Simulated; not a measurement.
# Cl4Cs2Ni, PBE with spin-orbit coupling: a self-consistent calculation at fixed positions

Program: an electronic-structure code (development build), plane waves with its own PAW datasets. The cell is a known structure type with other elements put in, at an estimated volume. It was generated, and needn't be a real material.

## Input

Lengths are in Å, energies in eV and positions fractional. Keys for the starting density, mixing and convergence are left out.

```yaml
crystal:
  lattice:
    - [6.965923, 0.0, 0.0]
    - [0.0, 6.965923, 0.0]
    - [0.0, 0.0, 4.044874]
  atoms:
    - { symbol: Cl, position: [0.23214, 0.23214, 0.0] }
    - { symbol: Cl, position: [0.76786, 0.23214, 0.0] }
    - { symbol: Cl, position: [0.76786, 0.76786, 0.0] }
    - { symbol: Cl, position: [0.23214, 0.76786, 0.0] }
    - { symbol: Cs, position: [0.0, 0.5, 0.5] }
    - { symbol: Cs, position: [0.5, 0.0, 0.5] }
    - { symbol: Ni, position: [0.0, 0.0, 0.0], spin: 2, spin_axis: [1.0, 0.0, 0.0] }
kpoints:
  mp_grid: { grid: [3, 3, 5], shift: [0.0, 0.0, 0.0] }
magnetization:
  noncollinear: true
  spin_orbit: true
scf:
  occupations: { method: fermi_dirac }
hamiltonian:
  pseudopotentials: { kind: paw_fr }
  xc: pbe
basis:
  ecutwfc: 420
```

## Result

- Free energy: -21516.5043 eV per cell, -3073.7863 eV per atom (its zero depends on the PAW datasets)
- Energy extrapolated to zero smearing: -21516.4898 eV per cell
- Valence electrons: 64
- k-points at the start of the run: 12
- Spin: spinor wavefunctions
- Total spin moment of the cell: about (0.1, 0.0, 0.0) μB

Electrons near each atom are the smooth valence density's integral over a sphere (radii in Å: Cl 1.28, Cs 1.40, Ni 1.38). The spheres may overlap, only waves up to 11 Å⁻¹ are summed, and the values aren't ionic charges. The spin moments are the program's own, under a smooth weight round each atom that overlaps its neighbours', so an atom can show some of a neighbour's spin and they needn't add up to the total.

| Atom | Electrons | Spin moment (x, y, z), μB |
|---|---|---|
| Cl 1 | 6.25 | 0.00, -0.01, 0.00 |
| Cl 2 | 6.25 | 0.00, 0.01, 0.00 |
| Cl 3 | 6.25 | 0.00, -0.01, 0.00 |
| Cl 4 | 6.25 | 0.00, 0.01, 0.00 |
| Cs 5 | 6.76 | 0.00, 0.00, 0.00 |
| Cs 6 | 6.76 | 0.00, 0.00, 0.00 |
| Ni 7 | 17.51 | 0.04, 0.00, 0.00 |

Long-wave Fourier components of the smooth valence density, as its integral over the cell times exp(-iG·r), in electrons:

| h k l | d, Å | Re | Im |
|---|---|---|---|
| 0 1 0 | 6.966 | 19.7 | 0.00 |
| 1 0 0 | 6.966 | 19.7 | 0.00 |
| 1 1 0 | 4.926 | 4.50 | 0.00 |
| 1 -1 0 | 4.926 | 4.50 | 0.00 |
| 0 0 1 | 4.045 | 24.9 | 0.00 |
| 0 1 1 | 3.498 | 16.3 | 0.00 |
| 0 1 -1 | 3.498 | 16.3 | 0.00 |
| 1 0 1 | 3.498 | 16.3 | 0.00 |
| 1 0 -1 | 3.498 | 16.3 | 0.00 |
| 0 2 0 | 3.483 | 5.66 | 0.00 |
| 2 0 0 | 3.483 | 5.65 | 0.00 |
| 1 1 1 | 3.126 | 20.5 | 0.00 |
| 1 1 -1 | 3.126 | 20.5 | 0.00 |
| 1 -1 1 | 3.126 | 20.5 | 0.00 |

This state isn't known to be the ground state.
